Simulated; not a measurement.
# CsSb3Au, r2SCAN: a self-consistent calculation at fixed positions

Program: an electronic-structure code (development build), plane waves with its own PAW datasets. The cell is a known structure type with other elements put in, at an estimated volume. It was generated, and needn't be a real material.

## Input

Lengths are in Å, energies in eV and positions fractional. Keys for the starting density, mixing and convergence are left out.

```yaml
crystal:
  lattice:
    - [4.878797, 0.0, 0.0]
    - [0.0, 4.878797, 0.0]
    - [0.0, 0.0, 4.878797]
  atoms:
    - { symbol: Cs, position: [0.5, 0.5, 0.5] }
    - { symbol: Sb, position: [0.5, 0.0, 0.0] }
    - { symbol: Sb, position: [0.0, 0.5, 0.0] }
    - { symbol: Sb, position: [0.0, 0.0, 0.5] }
    - { symbol: Au, position: [0.0, 0.0, 0.0] }
kpoints:
  mp_grid: { grid: [4, 4, 4], shift: [0.0, 0.0, 0.0] }
magnetization:
  spin_polarized: false
scf:
  occupations: { method: fermi_dirac }
  lower_state_search: "off"
hamiltonian:
  pseudopotentials: { kind: paw }
  xc: r2scan
basis:
  ecutwfc: 500
```

## Result

- Free energy: -38340.6518 eV per cell, -7668.1304 eV per atom (its zero depends on the PAW datasets)
- Energy extrapolated to zero smearing: -38340.5793 eV per cell
- Valence electrons: 73
- k-points at the start of the run: 10
- Spin: not polarised

Electrons near each atom are the smooth valence density's integral over a sphere (radii in Å: Cs 1.40, Sb 1.40, Au 1.40). The spheres may overlap, only waves up to 11 Å⁻¹ are summed, and the values aren't ionic charges.

| Atom | Electrons |
|---|---|
| Cs 1 | 6.83 |
| Sb 2 | 13.42 |
| Sb 3 | 13.42 |
| Sb 4 | 13.42 |
| Au 5 | 18.82 |

Long-wave Fourier components of the smooth valence density, as its integral over the cell times exp(-iG·r), in electrons:

| h k l | d, Å | Re | Im |
|---|---|---|---|
| 0 0 1 | 4.879 | 21.7 | 0.00 |
| 0 1 0 | 4.879 | 21.7 | 0.00 |
| 1 0 0 | 4.879 | 21.7 | 0.00 |
| 0 1 1 | 3.450 | 6.91 | 0.00 |
| 0 1 -1 | 3.450 | 6.91 | 0.00 |
| 1 0 1 | 3.450 | 6.91 | 0.00 |
| 1 0 -1 | 3.450 | 6.91 | 0.00 |
| 1 1 0 | 3.450 | 6.91 | 0.00 |
| 1 -1 0 | 3.450 | 6.91 | 0.00 |
| 1 1 1 | 2.817 | -16.7 | 0.00 |
| 1 1 -1 | 2.817 | -16.7 | 0.00 |
| 1 -1 1 | 2.817 | -16.7 | 0.00 |
| 1 -1 -1 | 2.817 | -16.7 | 0.00 |
| 0 0 2 | 2.439 | 33.1 | 0.00 |

This state isn't known to be the ground state.
